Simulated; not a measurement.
# Cu10Zn5Sn5S20, a composed functional: a self-consistent calculation at fixed positions

Program: an electronic-structure code (development build), plane waves with its own PAW datasets. The cell is a slab in vacuum. It was generated, and needn't be a real material.

## Input

Lengths are in Å, energies in eV and positions fractional. Keys for the starting density, mixing and convergence are left out.

```yaml
crystal:
  lattice:
    - [5.461237, 0.0, 0.0]
    - [2.962443, -5.927986, 0.0]
    - [0.0, 0.0, 35.115155]
  atoms:
    - { symbol: Cu, position: [0.82902, 0.390743, 0.127895] }
    - { symbol: Cu, position: [0.64752, 0.788461, 0.270965] }
    - { symbol: Cu, position: [0.44436, 0.218527, 0.397917] }
    - { symbol: Cu, position: [0.225619, 0.606689, 0.551238] }
    - { symbol: Cu, position: [0.075711, 0.02757, 0.673567] }
    - { symbol: Cu, position: [0.663764, 0.550933, 0.02199] }
    - { symbol: Cu, position: [0.405555, 0.018216, 0.166528] }
    - { symbol: Cu, position: [0.324425, 0.349989, 0.30303] }
    - { symbol: Cu, position: [0.125571, 0.792663, 0.440888] }
    - { symbol: Cu, position: [0.931253, 0.227449, 0.577024] }
    - { symbol: Zn, position: [0.121189, 0.752938, 0.107645] }
    - { symbol: Zn, position: [0.904415, 0.204221, 0.232855] }
    - { symbol: Zn, position: [0.724726, 0.586111, 0.375202] }
    - { symbol: Zn, position: [0.489793, 0.061405, 0.515524] }
    - { symbol: Zn, position: [0.379542, 0.379311, 0.637086] }
    - { symbol: Sn, position: [0.435591, 0.157592, 0.059726] }
    - { symbol: Sn, position: [0.197533, 0.608837, 0.198533] }
    - { symbol: Sn, position: [0.057994, 0.023497, 0.345899] }
    - { symbol: Sn, position: [0.880378, 0.383492, 0.47242] }
    - { symbol: Sn, position: [0.673712, 0.823321, 0.609001] }
    - { symbol: S, position: [0.172985, 0.13035, 0.10885] }
    - { symbol: S, position: [0.034846, 0.484759, 0.250801] }
    - { symbol: S, position: [0.822442, 0.862808, 0.385247] }
    - { symbol: S, position: [0.6894, 0.286807, 0.531659] }
    - { symbol: S, position: [0.450769, 0.698343, 0.676149] }
    - { symbol: S, position: [0.015914, 0.304184, 0.005047] }
    - { symbol: S, position: [0.946735, 0.678947, 0.141865] }
    - { symbol: S, position: [0.74673, 0.104195, 0.287231] }
    - { symbol: S, position: [0.484469, 0.529046, 0.431038] }
    - { symbol: S, position: [0.296559, 0.926092, 0.557148] }
    - { symbol: S, position: [0.86714, 0.863891, 0.043219] }
    - { symbol: S, position: [0.642872, 0.292904, 0.182256] }
    - { symbol: S, position: [0.452677, 0.696782, 0.32089] }
    - { symbol: S, position: [0.229203, 0.073159, 0.460054] }
    - { symbol: S, position: [0.035613, 0.511927, 0.596581] }
    - { symbol: S, position: [0.55992, 0.420411, 0.085452] }
    - { symbol: S, position: [0.284603, 0.906342, 0.215014] }
    - { symbol: S, position: [0.164546, 0.258568, 0.351347] }
    - { symbol: S, position: [0.936404, 0.756452, 0.502293] }
    - { symbol: S, position: [0.739245, 0.109101, 0.618711] }
kpoints:
  mp_grid: { grid: [4, 3, 1], shift: [0.5, 0.5, 0.0] }
magnetization:
  spin_polarized: false
scf:
  occupations: { method: methfessel_paxton, width: 0.0156 }
  lower_state_search: "off"
hamiltonian:
  pseudopotentials: { kind: paw }
  xc: { exchange: { rpw86: 0.16, b88: 0.84 }, correlation: pbe }
basis:
  ecutwfc: 420
```

## Result

- Free energy: -131413.2819 eV per cell, -3285.3320 eV per atom (its zero depends on the PAW datasets)
- Energy extrapolated to zero smearing: -131413.2818 eV per cell
- Valence electrons: 440
- k-points at the start of the run: 6
- Spin: not polarised

Electrons near each atom are the smooth valence density's integral over a sphere (radii in Å: Cu 1.40, Zn 1.40, Sn 1.40, S 1.32). The spheres may overlap, only waves up to 11 Å⁻¹ are summed, and the values aren't ionic charges.

| Atom | Electrons |
|---|---|
| Cu 1 | 19.28 |
| Cu 2 | 18.53 |
| Cu 3 | 18.55 |
| Cu 4 | 18.82 |
| Cu 5 | 18.25 |
| Cu 6 | 18.54 |
| Cu 7 | 18.61 |
| Cu 8 | 18.81 |
| Cu 9 | 18.96 |
| Cu 10 | 19.38 |
| Zn 11 | 12.01 |
| Zn 12 | 11.71 |
| Zn 13 | 11.44 |
| Zn 14 | 11.53 |
| Zn 15 | 11.49 |
| Sn 16 | 12.42 |
| Sn 17 | 12.54 |
| Sn 18 | 12.90 |
| Sn 19 | 12.49 |
| Sn 20 | 12.68 |
| S 21 | 5.72 |
| S 22 | 5.52 |
| S 23 | 5.51 |
| S 24 | 5.67 |
| S 25 | 5.14 |
| S 26 | 5.35 |
| S 27 | 6.14 |
| S 28 | 5.45 |
| S 29 | 5.65 |
| S 30 | 5.50 |
| S 31 | 5.23 |
| S 32 | 5.43 |
| S 33 | 5.41 |
| S 34 | 5.61 |
| S 35 | 5.80 |
| S 36 | 5.66 |
| S 37 | 5.68 |
| S 38 | 6.23 |
| S 39 | 5.34 |
| S 40 | 5.91 |

Long-wave Fourier components of the smooth valence density, as its integral over the cell times exp(-iG·r), in electrons:

| h k l | d, Å | Re | Im |
|---|---|---|---|
| 0 0 1 | 35.115 | -99.6 | -135 |
| 0 0 2 | 17.558 | 32.2 | -88.1 |
| 0 0 3 | 11.705 | 13.9 | 4.90 |
| 0 0 4 | 8.779 | -35.3 | -26.3 |
| 0 0 5 | 7.023 | 15.7 | -13.0 |
| 0 1 0 | 5.928 | -1.14 | -22.8 |
| 0 0 6 | 5.853 | 3.46 | -1.57 |
| 0 1 1 | 5.845 | -25.3 | 12.7 |
| 0 1 -1 | 5.845 | -13.5 | -7.65 |
| 0 1 2 | 5.617 | -30.8 | -4.68 |
| 0 1 -2 | 5.617 | -16.2 | 0.45 |
| 0 1 3 | 5.288 | -0.24 | -9.56 |
| 0 1 -3 | 5.288 | 0.95 | -10.2 |
| 1 1 0 | 5.032 | 5.82 | -17.7 |

This state isn't known to be the ground state.
